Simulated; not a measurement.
# Se6Fe2P2, r2SCAN: a self-consistent calculation at fixed positions

Program: an electronic-structure code (development build), plane waves with its own PAW datasets. The cell is a crystal's, with a point defect. It was generated, and needn't be a real material.

## Input

Lengths are in Å, energies in eV and positions fractional. Keys for the starting density, mixing and convergence are left out.

```yaml
crystal:
  lattice:
    - [6.120164, -0.045608, -0.058149]
    - [-3.09958, 5.302886, 0.031934]
    - [-3.134506, 1.78631, 6.593708]
  atoms:
    - { symbol: Se, position: [0.532562, 0.454562, 0.667901] }
    - { symbol: Fe, position: [0.818576, 0.161301, 0.474444] }
    - { symbol: Fe, position: [0.180938, 0.833362, 0.493704] }
    - { symbol: Se, position: [0.550699, 0.98134, 0.80073] }
    - { symbol: Se, position: [0.907836, 0.781918, 0.705807] }
    - { symbol: P, position: [0.259546, 0.420517, 0.765991] }
    - { symbol: P, position: [0.423297, 0.503291, 0.360135] }
    - { symbol: Se, position: [0.429066, 0.89643, 0.260237] }
    - { symbol: Se, position: [0.040466, 0.227421, 0.22399] }
    - { symbol: Se, position: [0.762095, 0.580217, 0.237827] }
kpoints:
  mp_grid: { grid: [4, 4, 3], shift: [0.0, 0.5, 0.5] }
magnetization:
  spin_polarized: false
scf:
  occupations: { method: fermi_dirac, width: 0.0522 }
  lower_state_search: "off"
hamiltonian:
  pseudopotentials: { kind: paw }
  xc: r2scan
total_charge: -2
basis:
  ecutwfc: 500
```

## Result

- Free energy: -43334.3301 eV per cell, -4333.4330 eV per atom (its zero depends on the PAW datasets)
- Energy extrapolated to zero smearing: -43334.3086 eV per cell
- Valence electrons: 140
- k-points at the start of the run: 24
- Spin: not polarised

Electrons near each atom are the smooth valence density's integral over a sphere (radii in Å: Se 1.40, Fe 1.40, P 1.39). The spheres may overlap, only waves up to 11 Å⁻¹ are summed, and the values aren't ionic charges.

| Atom | Electrons |
|---|---|
| Se 1 | 16.12 |
| Fe 2 | 15.62 |
| Fe 3 | 15.54 |
| Se 4 | 15.07 |
| Se 5 | 15.39 |
| P 6 | 4.89 |
| P 7 | 5.39 |
| Se 8 | 15.32 |
| Se 9 | 15.21 |
| Se 10 | 15.11 |

Long-wave Fourier components of the smooth valence density, as its integral over the cell times exp(-iG·r), in electrons:

| h k l | d, Å | Re | Im |
|---|---|---|---|
| 0 0 1 | 6.563 | -35.5 | -4.81 |
| 1 -1 -1 | 5.166 | -8.24 | -3.78 |
| 0 1 0 | 5.098 | 12.3 | 11.3 |
| 1 0 0 | 5.062 | -4.49 | 13.9 |
| 1 0 -1 | 4.670 | -1.96 | 13.2 |
| 0 1 1 | 4.654 | -13.0 | -2.47 |
| 1 -1 0 | 4.654 | -4.48 | -2.64 |
| 1 -1 -2 | 3.646 | -1.94 | 25.8 |
| 0 1 -1 | 3.599 | 4.63 | -4.99 |
| 1 0 1 | 3.566 | -12.4 | -13.1 |
| 0 0 2 | 3.281 | -37.4 | -5.67 |
| 1 0 -2 | 3.176 | 12.1 | -4.70 |
| 0 1 2 | 3.158 | 8.96 | 8.46 |
| 1 -1 1 | 3.142 | 14.0 | 16.0 |

This state isn't known to be the ground state.
